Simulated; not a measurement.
# Cu4Tm3Ge4, a composed functional: a self-consistent calculation at fixed positions

Program: an electronic-structure code (development build), plane waves with its own PAW datasets. The cell matches entry 1533160 of the Crystallography Open Database, at 1.015 times its volume per atom.

## Input

Lengths are in Å, energies in eV and positions fractional. Keys for the starting density, mixing and convergence are left out.

```yaml
crystal:
  lattice:
    - [0.0, 0.0, 4.157423]
    - [0.0, -6.6324, 0.0]
    - [6.9046, 3.3162, -2.078711]
  atoms:
    - { symbol: Cu, position: [0.33, 0.1389, 0.66] }
    - { symbol: Cu, position: [0.67, 0.8611, 0.34] }
    - { symbol: Cu, position: [0.33, 0.5211, 0.66] }
    - { symbol: Cu, position: [0.67, 0.4789, 0.34] }
    - { symbol: Tm, position: [0.1294, 0.1294, 0.2588] }
    - { symbol: Tm, position: [0.8706, 0.8706, 0.7412] }
    - { symbol: Ge, position: [0.5, 0.8088, 0.0] }
    - { symbol: Ge, position: [0.5, 0.1912, 0.0] }
    - { symbol: Ge, position: [0.2156, 0.7156, 0.4312] }
    - { symbol: Ge, position: [0.7844, 0.2844, 0.5688] }
    - { symbol: Tm, position: [0.0, 0.5, 0.0] }
kpoints:
  mp_grid: { grid: [5, 3, 3], shift: [0.0, 0.0, 0.5] }
magnetization:
  spin_polarized: false
scf:
  occupations: { method: gaussian, width: 0.1083 }
  lower_state_search: "off"
hamiltonian:
  pseudopotentials: { kind: paw }
  xc:
    exchange: { pbe: { weight: 1.0, kappa: 0.9, mu: 0.1847 } }
    correlation: lda
basis:
  ecutwfc: 420
```

## Result

- Free energy: -82678.3470 eV per cell, -7516.2134 eV per atom (its zero depends on the PAW datasets)
- Energy extrapolated to zero smearing: -82678.2100 eV per cell
- Valence electrons: 201
- k-points at the start of the run: 16
- Spin: not polarised

Electrons near each atom are the smooth valence density's integral over a sphere (radii in Å: Cu 1.40, Tm 1.40, Ge 1.40). The spheres may overlap, only waves up to 11 Å⁻¹ are summed, and the values aren't ionic charges.

| Atom | Electrons |
|---|---|
| Cu 1 | 18.77 |
| Cu 2 | 18.77 |
| Cu 3 | 18.77 |
| Cu 4 | 18.77 |
| Tm 5 | 20.97 |
| Tm 6 | 20.97 |
| Ge 7 | 13.28 |
| Ge 8 | 13.28 |
| Ge 9 | 13.29 |
| Ge 10 | 13.29 |
| Tm 11 | 20.93 |

Long-wave Fourier components of the smooth valence density, as its integral over the cell times exp(-iG·r), in electrons:

| h k l | d, Å | Re | Im |
|---|---|---|---|
| 0 0 1 | 6.905 | -17.4 | 0.00 |
| 0 1 -1 | 5.979 | -0.90 | 0.00 |
| 0 1 0 | 5.979 | -0.90 | 0.00 |
| 1 0 -1 | 3.981 | -5.75 | 0.00 |
| 1 0 0 | 3.981 | -5.75 | 0.00 |
| 0 1 -2 | 3.782 | -0.69 | 0.00 |
| 0 1 1 | 3.782 | -0.69 | 0.00 |
| 1 1 -1 | 3.523 | 10.9 | 0.00 |
| 1 -1 0 | 3.523 | 10.9 | 0.00 |
| 0 0 2 | 3.452 | -8.57 | 0.00 |
| 0 2 -1 | 3.316 | 10.4 | 0.00 |
| 1 1 0 | 3.138 | -18.6 | 0.00 |
| 1 1 -2 | 3.138 | -18.6 | 0.00 |
| 1 -1 1 | 3.138 | -18.6 | 0.00 |

This state isn't known to be the ground state.
